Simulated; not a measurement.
# O3PbTi, PBE: a self-consistent calculation at fixed positions

Program: an electronic-structure code (development build), plane waves with its own PAW datasets. The cell is strained, with displaced atoms. It was generated, and needn't be a real material.

## Input

Lengths are in Å, energies in eV and positions fractional. Keys for the starting density, mixing and convergence are left out.

```yaml
crystal:
  lattice:
    - [4.1091815, 0.06866216, 0.09319874]
    - [0.06866216, 3.97477206, -0.05122314]
    - [0.09871107, -0.05425279, 4.13657597]
  atoms:
    - { symbol: O, position: [0.48786035, 0.99619345, 0.63177945] }
    - { symbol: O, position: [0.99705542, 0.4982429, 0.62211436] }
    - { symbol: O, position: [0.49142019, 0.48937624, 0.13419023] }
    - { symbol: Pb, position: [0.999783, 0.97181551, 0.00212869] }
    - { symbol: Ti, position: [0.49131571, 0.51696995, 0.52320648] }
kpoints:
  mp_grid: { grid: [5, 5, 4], shift: [0.5, 0.5, 0.0] }
magnetization:
  spin_polarized: false
scf:
  occupations: { method: fermi_dirac }
  lower_state_search: "off"
hamiltonian:
  pseudopotentials: { kind: paw }
  xc: pbe
basis:
  ecutwfc: 420
```

## Result

- Free energy: -16111.9550 eV per cell, -3222.3910 eV per atom (its zero depends on the PAW datasets)
- Energy extrapolated to zero smearing: -16111.9550 eV per cell
- Valence electrons: 44
- k-points at the start of the run: 51
- Spin: not polarised

Electrons near each atom are the smooth valence density's integral over a sphere (radii in Å: O 0.95, Pb 1.40, Ti 1.40). The spheres may overlap, only waves up to 11 Å⁻¹ are summed, and the values aren't ionic charges.

| Atom | Electrons |
|---|---|
| O 1 | 5.67 |
| O 2 | 5.64 |
| O 3 | 5.81 |
| Pb 4 | 11.81 |
| Ti 5 | 12.30 |

Long-wave Fourier components of the smooth valence density, as the integral over the cell of the density times exp(-iG·r), in electrons:

| h k l | d, Å | Re | Im |
|---|---|---|---|
| 0 0 1 | 4.132 | -2.94 | 4.69 |
| 1 0 0 | 4.104 | -4.31 | -1.04 |
| 0 1 0 | 3.972 | -4.43 | 2.29 |
| 1 0 1 | 2.983 | 11.4 | 2.44 |
| 1 1 0 | 2.905 | 9.63 | 0.86 |
| 0 1 -1 | 2.903 | 11.6 | -2.07 |
| 1 0 -1 | 2.845 | 10.7 | -1.53 |
| 0 1 1 | 2.825 | 10.6 | 2.57 |
| 1 -1 0 | 2.806 | 9.26 | -0.39 |
| 1 1 1 | 2.392 | 8.24 | -5.48 |
| 1 -1 1 | 2.379 | 7.48 | -9.24 |
| 1 1 -1 | 2.362 | 6.58 | 9.25 |
| 1 -1 -1 | 2.268 | 7.03 | 5.35 |
| 0 0 2 | 2.066 | 8.72 | -11.0 |

This state isn't known to be the ground state.
